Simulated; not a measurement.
# Ge2CaBa2, PBE: a self-consistent calculation at fixed positions

Program: an electronic-structure code (development build), plane waves with its own PAW datasets. The cell is a known structure type with other elements put in, at an estimated volume. It was generated, and needn't be a real material.

## Input

Lengths are in Å, energies in eV and positions fractional. Keys for the starting density, mixing and convergence are left out.

```yaml
crystal:
  lattice:
    - [0.0, 4.882022, 0.0]
    - [4.882022, 0.0, 0.0]
    - [2.441011, 2.441011, -6.290967]
  atoms:
    - { symbol: Ge, position: [0.386, 0.386, 0.228] }
    - { symbol: Ge, position: [0.614, 0.614, 0.772] }
    - { symbol: Ca, position: [0.0, 0.0, 0.0] }
    - { symbol: Ba, position: [0.75, 0.25, 0.5] }
    - { symbol: Ba, position: [0.25, 0.75, 0.5] }
kpoints:
  mp_grid: { grid: [4, 4, 3], shift: [0.5, 0.5, 0.5] }
magnetization:
  spin_polarized: false
scf:
  occupations: { method: fermi_dirac, width: 0.0893 }
  lower_state_search: "off"
hamiltonian:
  pseudopotentials: { kind: paw }
  xc: pbe
basis:
  ecutwfc: 420
```

## Result

- Free energy: -22305.3493 eV per cell, -4461.0699 eV per atom (its zero depends on the PAW datasets)
- Energy extrapolated to zero smearing: -22305.3099 eV per cell
- Valence electrons: 58
- k-points at the start of the run: 16
- Spin: not polarised

Electrons near each atom are the smooth valence density's integral over a sphere (radii in Å: Ge 1.40, Ca 1.40, Ba 1.40). The spheres may overlap, only waves up to 11 Å⁻¹ are summed, and the values aren't ionic charges.

| Atom | Electrons |
|---|---|
| Ge 1 | 12.90 |
| Ge 2 | 12.90 |
| Ca 3 | 8.32 |
| Ba 4 | 7.56 |
| Ba 5 | 7.56 |

Long-wave Fourier components of the smooth valence density, as its integral over the cell times exp(-iG·r), in electrons:

| h k l | d, Å | Re | Im |
|---|---|---|---|
| 0 0 1 | 6.291 | -3.27 | 0.00 |
| 0 1 0 | 4.551 | -10.4 | 0.00 |
| 0 1 1 | 4.551 | -10.4 | 0.00 |
| 1 0 0 | 4.551 | -10.4 | 0.00 |
| 1 0 1 | 4.551 | -10.4 | 0.00 |
| 1 1 1 | 3.452 | 18.4 | 0.00 |
| 1 -1 0 | 3.452 | 18.4 | 0.00 |
| 0 1 2 | 3.181 | 16.9 | 0.00 |
| 0 1 -1 | 3.181 | 16.9 | 0.00 |
| 1 0 2 | 3.181 | 16.9 | 0.00 |
| 1 0 -1 | 3.181 | 16.9 | 0.00 |
| 0 0 2 | 3.146 | -6.05 | 0.00 |
| 1 1 0 | 3.026 | 15.1 | 0.00 |
| 1 1 2 | 3.026 | 15.1 | 0.00 |

This state isn't known to be the ground state.
